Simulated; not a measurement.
# Tm2O2F2, a composed functional: a self-consistent calculation at fixed positions

Program: an electronic-structure code (development build), plane waves with its own PAW datasets. The cell is a known structure type with other elements put in, at an estimated volume. It was generated, and needn't be a real material.

## Input

Lengths are in Å, energies in eV and positions fractional. Keys for the starting density, mixing and convergence are left out.

```yaml
crystal:
  lattice:
    - [3.91543086, 0.0, 0.0]
    - [0.0, 3.91543086, 0.0]
    - [0.0, 0.0, 5.60085557]
  atoms:
    - { symbol: Tm, position: [0.0, 0.5, 0.778] }
    - { symbol: Tm, position: [0.5, 0.0, 0.222] }
    - { symbol: O, position: [0.0, 0.0, 0.5] }
    - { symbol: O, position: [0.5, 0.5, 0.5] }
    - { symbol: F, position: [0.0, 0.0, 0.0] }
    - { symbol: F, position: [0.5, 0.5, 0.0] }
kpoints:
  mp_grid: { grid: [5, 5, 3], shift: [0.0, 0.0, 0.5] }
magnetization:
  spin_polarized: false
scf:
  occupations: { method: fermi_dirac }
  lower_state_search: "off"
hamiltonian:
  pseudopotentials: { kind: paw }
  xc:
    exchange: { pbe: { weight: 1.0, kappa: 0.512, mu: 0.2542 } }
    correlation: lda
basis:
  ecutwfc: 420
```

## Result

- Free energy: -28837.3482 eV per cell, -4806.2247 eV per atom (its zero depends on the PAW datasets)
- Energy extrapolated to zero smearing: -28836.9616 eV per cell
- Valence electrons: 72
- k-points at the start of the run: 12
- Spin: not polarised

Electrons near each atom are the smooth valence density's integral over a sphere (radii in Å: Tm 1.40, O 0.95, F 0.96). The spheres may overlap, only waves up to 11 Å⁻¹ are summed, and the values aren't ionic charges.

| Atom | Electrons |
|---|---|
| Tm 1 | 20.81 |
| Tm 2 | 20.81 |
| O 3 | 5.53 |
| O 4 | 5.53 |
| F 5 | 6.78 |
| F 6 | 6.78 |

Long-wave Fourier components of the smooth valence density, as the integral over the cell of the density times exp(-iG·r), in electrons:

| h k l | d, Å | Re | Im |
|---|---|---|---|
| 0 0 1 | 5.601 | 8.60 | 0.00 |
| 0 1 1 | 3.209 | 0.00 | -32.2 |
| 0 1 -1 | 3.209 | 0.00 | 32.2 |
| 1 0 1 | 3.209 | 0.00 | 32.2 |
| 1 0 -1 | 3.209 | 0.00 | -32.2 |
| 0 0 2 | 2.800 | -9.17 | 0.00 |
| 1 1 0 | 2.769 | -10.9 | 0.00 |
| 1 -1 0 | 2.769 | -10.9 | 0.00 |
| 1 1 1 | 2.482 | -2.89 | 0.00 |
| 1 1 -1 | 2.482 | -2.89 | 0.00 |
| 1 -1 1 | 2.482 | -2.89 | 0.00 |
| 1 -1 -1 | 2.482 | -2.89 | 0.00 |
| 0 1 2 | 2.278 | 0.00 | -9.21 |
| 0 1 -2 | 2.278 | 0.00 | 9.21 |

This state isn't known to be the ground state. Spin polarisation was switched off, and a magnetic state may lie much lower.
